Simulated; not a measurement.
# Pt5PMn, r2SCAN: a self-consistent calculation at fixed positions

Program: an electronic-structure code (development build), plane waves with its own PAW datasets. The cell is a known structure type with other elements put in, at an estimated volume. It was generated, and needn't be a real material.

## Input

Lengths are in Å, energies in eV and positions fractional. Keys for the starting density, mixing and convergence are left out.

```yaml
crystal:
  lattice:
    - [3.950781, 0.0, 0.0]
    - [0.0, 3.950781, 0.0]
    - [0.0, 0.0, 7.12795]
  atoms:
    - { symbol: Pt, position: [0.0, 0.5, 0.27938] }
    - { symbol: Pt, position: [0.5, 0.0, 0.27938] }
    - { symbol: Pt, position: [0.0, 0.5, 0.72062] }
    - { symbol: Pt, position: [0.5, 0.0, 0.72062] }
    - { symbol: Pt, position: [0.0, 0.0, 0.0] }
    - { symbol: P, position: [0.0, 0.0, 0.5] }
    - { symbol: Mn, position: [0.5, 0.5, 0.0] }
kpoints:
  mp_grid: { grid: [5, 5, 3], shift: [0.5, 0.5, 0.5] }
magnetization:
  spin_polarized: false
scf:
  occupations: { method: fermi_dirac }
  lower_state_search: "off"
hamiltonian:
  pseudopotentials: { kind: paw }
  xc: r2scan
basis:
  ecutwfc: 500
```

## Result

- Free energy: -67347.3730 eV per cell, -9621.0533 eV per atom (its zero depends on the PAW datasets)
- Energy extrapolated to zero smearing: -67347.2008 eV per cell
- Valence electrons: 110
- k-points at the start of the run: 12
- Spin: not polarised

Electrons near each atom are the smooth valence density's integral over a sphere (radii in Å: Pt 1.40, P 1.39, Mn 1.40). The spheres may overlap, only waves up to 11 Å⁻¹ are summed, and the values aren't ionic charges.

| Atom | Electrons |
|---|---|
| Pt 1 | 17.05 |
| Pt 2 | 17.05 |
| Pt 3 | 17.05 |
| Pt 4 | 17.05 |
| Pt 5 | 17.02 |
| P 6 | 4.93 |
| Mn 7 | 14.29 |

Long-wave Fourier components of the smooth valence density, as its integral over the cell times exp(-iG·r), in electrons:

| h k l | d, Å | Re | Im |
|---|---|---|---|
| 0 0 1 | 7.128 | 14.1 | 0.00 |
| 0 1 0 | 3.951 | 3.97 | 0.00 |
| 1 0 0 | 3.951 | 3.97 | 0.00 |
| 0 0 2 | 3.564 | -20.3 | 0.00 |
| 0 1 1 | 3.455 | -1.17 | 0.00 |
| 0 1 -1 | 3.455 | -1.17 | 0.00 |
| 1 0 1 | 3.455 | -1.17 | 0.00 |
| 1 0 -1 | 3.455 | -1.17 | 0.00 |
| 1 1 0 | 2.794 | -19.1 | 0.00 |
| 1 -1 0 | 2.794 | -19.1 | 0.00 |
| 0 1 2 | 2.646 | 1.27 | 0.00 |
| 0 1 -2 | 2.646 | 1.27 | 0.00 |
| 1 0 2 | 2.646 | 1.27 | 0.00 |
| 1 0 -2 | 2.646 | 1.27 | 0.00 |

This state isn't known to be the ground state.
